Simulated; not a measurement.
# Mo2Cd2O8, a composed functional: a self-consistent calculation at fixed positions

Program: an electronic-structure code (development build), plane waves with its own PAW datasets. The cell is strained, with displaced atoms. It was generated, and needn't be a real material.

## Input

Lengths are in Å, energies in eV and positions fractional. Keys for the starting density, mixing and convergence are left out.

```yaml
crystal:
  lattice:
    - [0.183107, 4.945615, 0.117797]
    - [5.290304, 0.183107, -0.002369]
    - [2.739278, 2.436465, -5.716199]
  atoms:
    - { symbol: Mo, position: [0.380853, 0.12061, 0.76444] }
    - { symbol: Mo, position: [0.625548, 0.865482, 0.245241] }
    - { symbol: Cd, position: [0.887547, 0.604275, 0.749956] }
    - { symbol: Cd, position: [0.128378, 0.384131, 0.234934] }
    - { symbol: O, position: [0.145134, 0.256975, 0.928173] }
    - { symbol: O, position: [0.791428, 0.922367, 0.427384] }
    - { symbol: O, position: [0.440817, 0.799598, 0.935074] }
    - { symbol: O, position: [0.304942, 0.61738, 0.410306] }
    - { symbol: O, position: [0.858755, 0.712023, 0.094806] }
    - { symbol: O, position: [0.233563, 0.022522, 0.608977] }
    - { symbol: O, position: [0.531708, 0.189064, 0.095608] }
    - { symbol: O, position: [0.711822, 0.348034, 0.593157] }
kpoints:
  mp_grid: { grid: [4, 4, 3], shift: [0.5, 0.0, 0.0] }
magnetization:
  spin_polarized: false
scf:
  occupations: { method: fermi_dirac }
  lower_state_search: "off"
hamiltonian:
  pseudopotentials: { kind: paw }
  xc: { exchange: { slater: 0.54, b88: 0.46 }, correlation: pbe }
basis:
  ecutwfc: 420
```

## Result

- Free energy: -30529.3234 eV per cell, -2544.1103 eV per atom (its zero depends on the PAW datasets)
- Energy extrapolated to zero smearing: -30529.3233 eV per cell
- Valence electrons: 116
- k-points at the start of the run: 24
- Spin: not polarised

Electrons near each atom are the smooth valence density's integral over a sphere (radii in Å: Mo 1.40, Cd 1.40, O 0.95). The spheres may overlap, only waves up to 11 Å⁻¹ are summed, and the values aren't ionic charges.

| Atom | Electrons |
|---|---|
| Mo 1 | 15.16 |
| Mo 2 | 14.67 |
| Cd 3 | 18.49 |
| Cd 4 | 18.56 |
| O 5 | 5.87 |
| O 6 | 5.64 |
| O 7 | 5.81 |
| O 8 | 5.66 |
| O 9 | 5.86 |
| O 10 | 5.74 |
| O 11 | 5.78 |
| O 12 | 5.68 |

Long-wave Fourier components of the smooth valence density, as its integral over the cell times exp(-iG·r), in electrons:

| h k l | d, Å | Re | Im |
|---|---|---|---|
| 0 0 1 | 5.769 | 3.55 | -0.41 |
| 0 1 1 | 4.807 | -0.52 | -0.83 |
| 0 1 0 | 4.795 | -5.87 | 0.67 |
| 1 0 0 | 4.613 | 4.37 | -1.86 |
| 1 0 1 | 4.462 | -4.73 | -2.00 |
| 1 1 1 | 3.740 | -0.64 | -0.32 |
| 1 -1 0 | 3.482 | -3.25 | -1.07 |
| 1 1 0 | 3.186 | -44.9 | -0.43 |
| 0 1 2 | 3.114 | 3.79 | 2.44 |
| 0 1 -1 | 3.104 | 0.13 | -3.36 |
| 1 0 -1 | 3.103 | 1.49 | -4.12 |
| 1 1 2 | 3.093 | 41.2 | 2.27 |
| 1 -1 -1 | 3.028 | -42.3 | 4.74 |
| 1 0 2 | 2.967 | -3.16 | -1.30 |

This state isn't known to be the ground state.
